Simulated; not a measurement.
# Ga2I2Na2, r2SCAN: a self-consistent calculation at fixed positions

Program: an electronic-structure code (development build), plane waves with its own PAW datasets. The cell is a known structure type with other elements put in, at an estimated volume. It was generated, and needn't be a real material.

## Input

Lengths are in Å, energies in eV and positions fractional. Keys for the starting density, mixing and convergence are left out.

```yaml
crystal:
  lattice:
    - [4.775182, 0.0, 0.0]
    - [0.0, 4.775182, 0.0]
    - [0.0, 0.0, 8.034703]
  atoms:
    - { symbol: Ga, position: [0.0, 0.5, 0.213] }
    - { symbol: Ga, position: [0.5, 0.0, 0.787] }
    - { symbol: I, position: [0.0, 0.0, 0.0] }
    - { symbol: I, position: [0.5, 0.5, 0.0] }
    - { symbol: Na, position: [0.0, 0.5, 0.64] }
    - { symbol: Na, position: [0.5, 0.0, 0.36] }
kpoints:
  mp_grid: { grid: [4, 4, 3], shift: [0.0, 0.0, 0.5] }
magnetization:
  spin_polarized: false
scf:
  occupations: { method: fermi_dirac }
  lower_state_search: "off"
hamiltonian:
  pseudopotentials: { kind: paw }
  xc: r2scan
basis:
  ecutwfc: 500
```

## Result

- Free energy: -25613.3209 eV per cell, -4268.8868 eV per atom (its zero depends on the PAW datasets)
- Energy extrapolated to zero smearing: -25613.2830 eV per cell
- Valence electrons: 78
- k-points at the start of the run: 12
- Spin: not polarised

Electrons near each atom are the smooth valence density's integral over a sphere (radii in Å: Ga 1.40, I 1.40, Na 1.40). The spheres may overlap, only waves up to 11 Å⁻¹ are summed, and the values aren't ionic charges.

| Atom | Electrons |
|---|---|
| Ga 1 | 11.78 |
| Ga 2 | 11.78 |
| I 3 | 15.18 |
| I 4 | 15.18 |
| Na 5 | 8.15 |
| Na 6 | 8.15 |

Long-wave Fourier components of the smooth valence density, as its integral over the cell times exp(-iG·r), in electrons:

| h k l | d, Å | Re | Im |
|---|---|---|---|
| 0 0 1 | 8.035 | 26.1 | 0.00 |
| 0 1 1 | 4.105 | 0.00 | 9.05 |
| 0 1 -1 | 4.105 | 0.00 | -9.05 |
| 1 0 1 | 4.105 | 0.00 | -9.05 |
| 1 0 -1 | 4.105 | 0.00 | 9.05 |
| 0 0 2 | 4.017 | 3.71 | 0.00 |
| 1 1 0 | 3.377 | -10.8 | 0.00 |
| 1 -1 0 | 3.377 | -10.8 | 0.00 |
| 1 1 1 | 3.113 | 25.2 | 0.00 |
| 1 1 -1 | 3.113 | 25.2 | 0.00 |
| 1 -1 1 | 3.113 | 25.2 | 0.00 |
| 1 -1 -1 | 3.113 | 25.2 | 0.00 |
| 0 1 2 | 3.074 | 0.00 | 21.2 |
| 0 1 -2 | 3.074 | 0.00 | -21.2 |

This state isn't known to be the ground state.
